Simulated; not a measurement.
# Se4Te6Bi4, r2SCAN: a self-consistent calculation at fixed positions

Program: an electronic-structure code (development build), plane waves with its own PAW datasets. The cell is a known structure type with other elements put in, at an estimated volume. It was generated, and needn't be a real material.

## Input

Lengths are in Å, energies in eV and positions fractional. Keys for the starting density, mixing and convergence are left out.

```yaml
crystal:
  lattice:
    - [6.466496, 4.717362, 0.0]
    - [6.466496, -4.717362, 0.0]
    - [-0.07265, -4.717362, -6.799235]
  atoms:
    - { symbol: Se, position: [0.4998, 0.7435, 0.1901] }
    - { symbol: Se, position: [0.0664, 0.6903, 0.8099] }
    - { symbol: Se, position: [0.5002, 0.2565, 0.8099] }
    - { symbol: Se, position: [0.9336, 0.3097, 0.1901] }
    - { symbol: Te, position: [0.0, 0.0, 0.5] }
    - { symbol: Te, position: [0.5, 0.5, 0.5] }
    - { symbol: Bi, position: [0.5157, 0.2177, 0.298] }
    - { symbol: Bi, position: [0.4843, 0.7823, 0.702] }
    - { symbol: Te, position: [0.2276, 0.018, 0.2096] }
    - { symbol: Te, position: [0.7724, 0.982, 0.7904] }
    - { symbol: Bi, position: [0.994, 0.2509, 0.7431] }
    - { symbol: Bi, position: [0.006, 0.7491, 0.2569] }
    - { symbol: Te, position: [0.7737, 0.7263, 0.5] }
    - { symbol: Te, position: [0.2263, 0.2737, 0.5] }
kpoints:
  mp_grid: { grid: [3, 3, 3], shift: [0.5, 0.5, 0.0] }
magnetization:
  spin_polarized: false
scf:
  occupations: { method: fermi_dirac }
  lower_state_search: "off"
hamiltonian:
  pseudopotentials: { kind: paw }
  xc: r2scan
basis:
  ecutwfc: 500
```

## Result

- Free energy: -113521.7766 eV per cell, -8108.6983 eV per atom (its zero depends on the PAW datasets)
- Energy extrapolated to zero smearing: -113521.6861 eV per cell
- Valence electrons: 220
- k-points at the start of the run: 10
- Spin: not polarised

Electrons near each atom are the smooth valence density's integral over a sphere (radii in Å: Se 1.40, Te 1.40, Bi 1.40). The spheres may overlap, only waves up to 11 Å⁻¹ are summed, and the values aren't ionic charges.

| Atom | Electrons |
|---|---|
| Se 1 | 15.05 |
| Se 2 | 15.05 |
| Se 3 | 15.05 |
| Se 4 | 15.05 |
| Te 5 | 14.11 |
| Te 6 | 14.11 |
| Bi 7 | 12.70 |
| Bi 8 | 12.70 |
| Te 9 | 14.09 |
| Te 10 | 14.09 |
| Bi 11 | 12.73 |
| Bi 12 | 12.73 |
| Te 13 | 14.10 |
| Te 14 | 14.10 |

Long-wave Fourier components of the smooth valence density, as its integral over the cell times exp(-iG·r), in electrons:

| h k l | d, Å | Re | Im |
|---|---|---|---|
| 0 0 1 | 6.799 | -36.6 | 0.00 |
| 0 1 0 | 6.667 | 16.9 | 0.00 |
| 1 0 -1 | 6.667 | 16.9 | 0.00 |
| 0 1 1 | 6.631 | 5.69 | 0.00 |
| 1 0 0 | 6.631 | 5.69 | 0.00 |
| 1 1 0 | 6.466 | 1.40 | 0.00 |
| 1 -1 -1 | 4.717 | -28.3 | 0.00 |
| 1 1 -1 | 4.711 | 32.3 | 0.00 |
| 1 1 1 | 4.661 | -28.9 | 0.00 |
| 0 1 -1 | 3.907 | 3.62 | 0.00 |
| 1 0 -2 | 3.907 | 3.62 | 0.00 |
| 0 1 2 | 3.885 | -9.46 | 0.00 |
| 1 0 1 | 3.885 | -9.46 | 0.00 |
| 1 -1 0 | 3.876 | 26.2 | 0.00 |

This state isn't known to be the ground state.
